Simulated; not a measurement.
# As2Te2I2, LDA with spin-orbit coupling: a self-consistent calculation at fixed positions

Program: an electronic-structure code (development build), plane waves with its own PAW datasets. The cell is a known structure type with other elements put in, at an estimated volume, with no exact symmetry. It was generated, and needn't be a real material.

## Input

Lengths are in Å, energies in eV and positions fractional. Keys for the starting density, mixing and convergence are left out.

```yaml
crystal:
  lattice:
    - [7.76818287, 0.01205623, 0.01738813]
    - [0.43836125, 6.12349907, 4.04776887]
    - [-1.20159132, -1.04371179, 4.04299191]
  atoms:
    - { symbol: As, position: [0.720221, 0.504823, 0.629252] }
    - { symbol: As, position: [0.241179, 0.479222, 0.371449] }
    - { symbol: Te, position: [0.134944, 0.250233, 0.984924] }
    - { symbol: Te, position: [0.921084, 0.73466, 0.136288] }
    - { symbol: I, position: [0.649313, 0.222769, 0.219681] }
    - { symbol: I, position: [0.31159, 0.780805, 0.783208] }
kpoints:
  mp_grid: { grid: [3, 3, 5], shift: [0.0, 0.5, 0.0] }
magnetization:
  noncollinear: true
  spin_orbit: true
scf:
  occupations: { method: fermi_dirac, width: 0.0107 }
hamiltonian:
  pseudopotentials: { kind: paw_fr }
  xc: lda
basis:
  ecutwfc: 420
```

## Result

- Free energy: -37923.4199 eV per cell, -6320.5700 eV per atom (its zero depends on the PAW datasets)
- Energy extrapolated to zero smearing: -37923.4199 eV per cell
- Valence electrons: 96
- k-points at the start of the run: 23
- Spin: spinor wavefunctions, with every site's spin moment under 0.01 μB

Electrons near each atom are the smooth valence density's integral over a sphere (radii in Å: As 1.40, Te 1.40, I 1.40). The spheres may overlap, only waves up to 11 Å⁻¹ are summed, and the values aren't ionic charges.

| Atom | Electrons |
|---|---|
| As 1 | 13.45 |
| As 2 | 13.68 |
| Te 3 | 13.93 |
| Te 4 | 13.91 |
| I 5 | 14.99 |
| I 6 | 15.00 |

Long-wave Fourier components of the smooth valence density, as its integral over the cell times exp(-iG·r), in electrons:

| h k l | d, Å | Re | Im |
|---|---|---|---|
| 1 0 0 | 7.378 | 5.48 | -6.02 |
| 0 1 0 | 6.939 | -23.0 | -1.44 |
| 1 1 0 | 5.501 | 4.07 | 4.61 |
| 1 -1 0 | 4.701 | -7.46 | -6.35 |
| 0 1 1 | 4.046 | 0.49 | -1.97 |
| 1 0 -1 | 4.037 | 3.45 | 1.00 |
| 0 0 1 | 3.950 | 7.81 | -7.51 |
| 1 -1 -1 | 3.939 | 4.36 | 2.22 |
| 2 0 0 | 3.689 | -28.8 | -9.89 |
| 2 1 0 | 3.491 | -19.6 | 7.52 |
| 0 2 0 | 3.469 | -20.6 | 0.66 |
| 1 2 0 | 3.347 | 4.30 | 3.26 |
| 1 1 1 | 3.253 | 27.5 | 6.56 |
| 2 0 -1 | 3.238 | 22.3 | 6.76 |

This state isn't known to be the ground state.
